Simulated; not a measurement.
# Mg2Sb2, a composed functional: a self-consistent calculation at fixed positions

Program: an electronic-structure code (development build), plane waves with its own PAW datasets. The cell is a crystal's, with a point defect. It was generated, and needn't be a real material.

## Input

Lengths are in Å, energies in eV and positions fractional. Keys for the starting density, mixing and convergence are left out.

```yaml
crystal:
  lattice:
    - [4.607796, 0.219743, 0.019379]
    - [-2.113595, 3.948181, -0.049731]
    - [0.030638, -0.073097, 7.356643]
  atoms:
    - { symbol: Mg, position: [0.33214, 0.664011, 0.626354] }
    - { symbol: Sb, position: [0.337247, 0.662088, 0.239682] }
    - { symbol: Sb, position: [0.638347, 0.300941, 0.76774] }
    - { symbol: Mg, position: [0.975396, 0.988514, 0.997236] }
kpoints:
  mp_grid: { grid: [4, 5, 3], shift: [0.0, 0.0, 0.5] }
magnetization:
  spin_polarized: false
scf:
  occupations: { method: fermi_dirac }
  lower_state_search: "off"
hamiltonian:
  pseudopotentials: { kind: paw }
  xc: { exchange: { b88: 0.81, slater: 0.19 }, correlation: lda }
basis:
  ecutwfc: 420
```

## Result

- Free energy: -16903.2686 eV per cell, -4225.8171 eV per atom (its zero depends on the PAW datasets)
- Energy extrapolated to zero smearing: -16903.2157 eV per cell
- Valence electrons: 50
- k-points at the start of the run: 31
- Spin: not polarised

Electrons near each atom are the smooth valence density's integral over a sphere (radii in Å: Mg 1.40, Sb 1.40). The spheres may overlap, only waves up to 11 Å⁻¹ are summed, and the values aren't ionic charges.

| Atom | Electrons |
|---|---|
| Mg 1 | 8.88 |
| Sb 2 | 13.00 |
| Sb 3 | 13.22 |
| Mg 4 | 8.67 |

Long-wave Fourier components of the smooth valence density, as its integral over the cell times exp(-iG·r), in electrons:

| h k l | d, Å | Re | Im |
|---|---|---|---|
| 0 0 1 | 7.355 | 5.10 | 6.66 |
| 1 0 0 | 4.166 | -9.13 | -6.63 |
| 0 1 0 | 4.044 | -5.40 | 6.20 |
| 1 -1 0 | 3.841 | -6.51 | 7.78 |
| 0 0 2 | 3.678 | -12.9 | -6.42 |
| 1 0 -1 | 3.627 | 20.9 | 10.0 |
| 1 0 1 | 3.622 | -2.75 | 2.23 |
| 0 1 -1 | 3.575 | -4.03 | -3.99 |
| 0 1 1 | 3.513 | 22.9 | -5.04 |
| 1 -1 1 | 3.430 | 21.6 | -7.48 |
| 1 -1 -1 | 3.380 | -3.30 | -1.12 |
| 1 0 -2 | 2.759 | 24.4 | -1.11 |
| 1 0 2 | 2.755 | 7.89 | 4.89 |
| 0 1 -2 | 2.749 | 5.10 | -2.57 |

This state isn't known to be the ground state.
